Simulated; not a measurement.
# Eu2Be2Sb2, PBE +U with spin-orbit coupling: a self-consistent calculation at fixed positions

Program: an electronic-structure code (development build), plane waves with its own PAW datasets. The cell is a known structure type with other elements put in, at an estimated volume. It was generated, and needn't be a real material.

## Input

Lengths are in Å, energies in eV and positions fractional. Keys for the starting density, mixing and convergence are left out.

```yaml
crystal:
  lattice:
    - [-2.297351, 3.680455, 3.935106]
    - [4.594702, 0.0, 0.0]
    - [2.297351, 3.680455, -3.935106]
  atoms:
    - { symbol: Eu, position: [0.2064, 0.7064, 0.7936] }
    - { symbol: Eu, position: [0.62735, 0.62735, 0.37265] }
    - { symbol: Be, position: [0.21675, 0.00243, 0.21189] }
    - { symbol: Be, position: [0.78811, 0.00243, 0.78325] }
    - { symbol: Sb, position: [0.64588, 0.33353, 0.97882] }
    - { symbol: Sb, position: [0.02118, 0.33353, 0.35412] }
kpoints:
  mp_grid: { grid: [4, 5, 4], shift: [0.5, 0.5, 0.5] }
magnetization:
  noncollinear: true
  spin_orbit: true
scf:
  occupations: { method: gaussian, width: 0.0394 }
hamiltonian:
  pseudopotentials: { kind: paw_fr }
  xc: pbe
  hubbard:
    projectors: all-electron-ortho-atomic
    sites: [{ species: Eu, l: f, u: 8.25, j: 0.58 }]
basis:
  ecutwfc: 420
```

## Result

- Free energy: -30703.4212 eV per cell, -5117.2369 eV per atom (its zero depends on the PAW datasets)
- Energy extrapolated to zero smearing: -30703.4195 eV per cell
- Valence electrons: 68
- k-points at the start of the run: 26
- Spin: spinor wavefunctions, with every site's spin moment under 0.01 μB

Electrons near each atom are the smooth valence density's integral over a sphere (radii in Å: Eu 1.40, Be 1.31, Sb 1.40). The spheres may overlap, only waves up to 11 Å⁻¹ are summed, and the values aren't ionic charges.

| Atom | Electrons |
|---|---|
| Eu 1 | 14.61 |
| Eu 2 | 14.68 |
| Be 3 | 1.57 |
| Be 4 | 1.57 |
| Sb 5 | 13.27 |
| Sb 6 | 13.27 |

Eigenvalues of the Hubbard occupation matrices (spin and orbital together):

- Eu 1 4f: 0.00 0.00 0.00 0.00 0.00 0.00 0.00 0.00 1.00 1.00 1.00 1.00 1.00 1.00
- Eu 2 4f: 0.00 0.00 0.00 0.00 0.00 0.00 0.00 0.00 1.00 1.00 1.00 1.00 1.00 1.00

Long-wave Fourier components of the smooth valence density, as its integral over the cell times exp(-iG·r), in electrons:

| h k l | d, Å | Re | Im |
|---|---|---|---|
| 0 0 1 | 5.376 | -0.54 | -4.77 |
| 1 0 0 | 5.376 | -0.54 | 4.77 |
| 0 1 0 | 3.968 | -20.2 | 0.98 |
| 1 -1 -1 | 3.968 | -20.2 | 0.98 |
| 1 0 -1 | 3.935 | -19.0 | 0.83 |
| 0 1 1 | 3.898 | -7.70 | 0.00 |
| 1 -1 0 | 3.898 | -7.70 | 0.00 |
| 1 0 1 | 3.680 | 6.27 | 0.00 |
| 1 -1 -2 | 2.769 | 10.5 | -9.67 |
| 0 1 -1 | 2.769 | 10.5 | -9.67 |
| 1 1 0 | 2.769 | 10.5 | -9.67 |
| 2 -1 -1 | 2.769 | 10.5 | -9.67 |
| 0 1 2 | 2.698 | -3.03 | -24.2 |
| 1 1 1 | 2.698 | -3.03 | 24.2 |

A later search on this cell and these settings reached a lower state, so the state above isn't the ground state.
